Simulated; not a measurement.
# Co2O5CdTi, a composed functional +U: a self-consistent calculation at fixed positions

Program: an electronic-structure code (development build), plane waves with its own PAW datasets. The cell is a stack of two films. It was generated, and needn't be a real material.

## Input

Lengths are in Å, energies in eV and positions fractional. Keys for the starting density, mixing and convergence are left out.

```yaml
crystal:
  lattice:
    - [3.257887, 0.017844, -0.003725]
    - [0.017844, 3.260684, -0.017621]
    - [-0.009523, -0.045054, 8.365944]
  atoms:
    - { symbol: Co, position: [0.762307, 0.115508, 0.097143], spin: 3.0 }
    - { symbol: Co, position: [0.261241, 0.619901, 0.291793], spin: 3.0 }
    - { symbol: O, position: [0.257081, 0.621586, 0.099386] }
    - { symbol: O, position: [0.766043, 0.116462, 0.291919] }
    - { symbol: Cd, position: [0.418282, 0.357848, 0.829121] }
    - { symbol: Ti, position: [0.922865, 0.858477, 0.567346], spin: 1.0 }
    - { symbol: O, position: [0.41927, 0.354795, 0.564675] }
    - { symbol: O, position: [0.9256, 0.359581, 0.834767] }
    - { symbol: O, position: [0.414944, 0.855135, 0.834289] }
kpoints:
  mp_grid: { grid: [6, 6, 2], shift: [0.0, 0.0, 0.0] }
magnetization:
  spin_polarized: true
scf:
  occupations: { method: fermi_dirac }
hamiltonian:
  pseudopotentials: { kind: paw }
  xc: { exchange: rpw86, correlation: lyp }
  hubbard:
    projectors: atomic
    sites:
      - { species: Co, l: d, u_eff: 6.62 }
      - { species: Ti, l: d, u_eff: 6.43 }
basis:
  ecutwfc: 420
```

## Result

- Free energy: -23965.9178 eV per cell, -2662.8798 eV per atom (its zero depends on the PAW datasets)
- Energy extrapolated to zero smearing: -23965.8859 eV per cell
- Valence electrons: 96
- k-points at the start of the run: 40
- Spin: collinear
- Total spin moment of the cell: about 2.1 μB

Electrons near each atom are the smooth valence density's integral over a sphere (radii in Å: Co 1.39, O 0.95, Cd 1.40, Ti 1.40). The spheres may overlap, only waves up to 11 Å⁻¹ are summed, and the values aren't ionic charges. The spin moments are the program's own, from other spheres that don't overlap.

| Atom | Electrons | Spin moment, μB |
|---|---|---|
| Co 1 | 17.16 | 2.17 |
| Co 2 | 17.27 | -2.07 |
| O 3 | 5.89 | 0.02 |
| O 4 | 5.86 | 0.01 |
| Cd 5 | 22.96 | 0.00 |
| Ti 6 | 10.66 | 1.47 |
| O 7 | 5.74 | 0.01 |
| O 8 | 6.38 | 0.01 |
| O 9 | 6.38 | 0.01 |

Long-wave Fourier components of the smooth valence density, as its integral over the cell times exp(-iG·r), in electrons:

| h k l | d, Å | Re | Im |
|---|---|---|---|
| 0 0 1 | 8.366 | 11.7 | -0.56 |
| 0 0 2 | 4.183 | -14.4 | 3.40 |
| 0 1 0 | 3.260 | -6.57 | -8.17 |
| 1 0 0 | 3.258 | -9.00 | -5.90 |
| 0 1 -1 | 3.049 | -9.81 | -7.93 |
| 1 0 -1 | 3.038 | -9.24 | 13.3 |
| 1 0 1 | 3.033 | -4.66 | -4.81 |
| 0 1 1 | 3.027 | 11.3 | -16.9 |
| 0 0 3 | 2.788 | -17.6 | 5.64 |
| 0 1 -2 | 2.585 | 9.73 | 15.4 |
| 1 0 -2 | 2.573 | -8.96 | 24.0 |
| 1 0 2 | 2.567 | 23.9 | 1.93 |
| 0 1 2 | 2.558 | 13.6 | -15.5 |
| 1 1 0 | 2.317 | 23.2 | 32.5 |

This state isn't known to be the ground state.
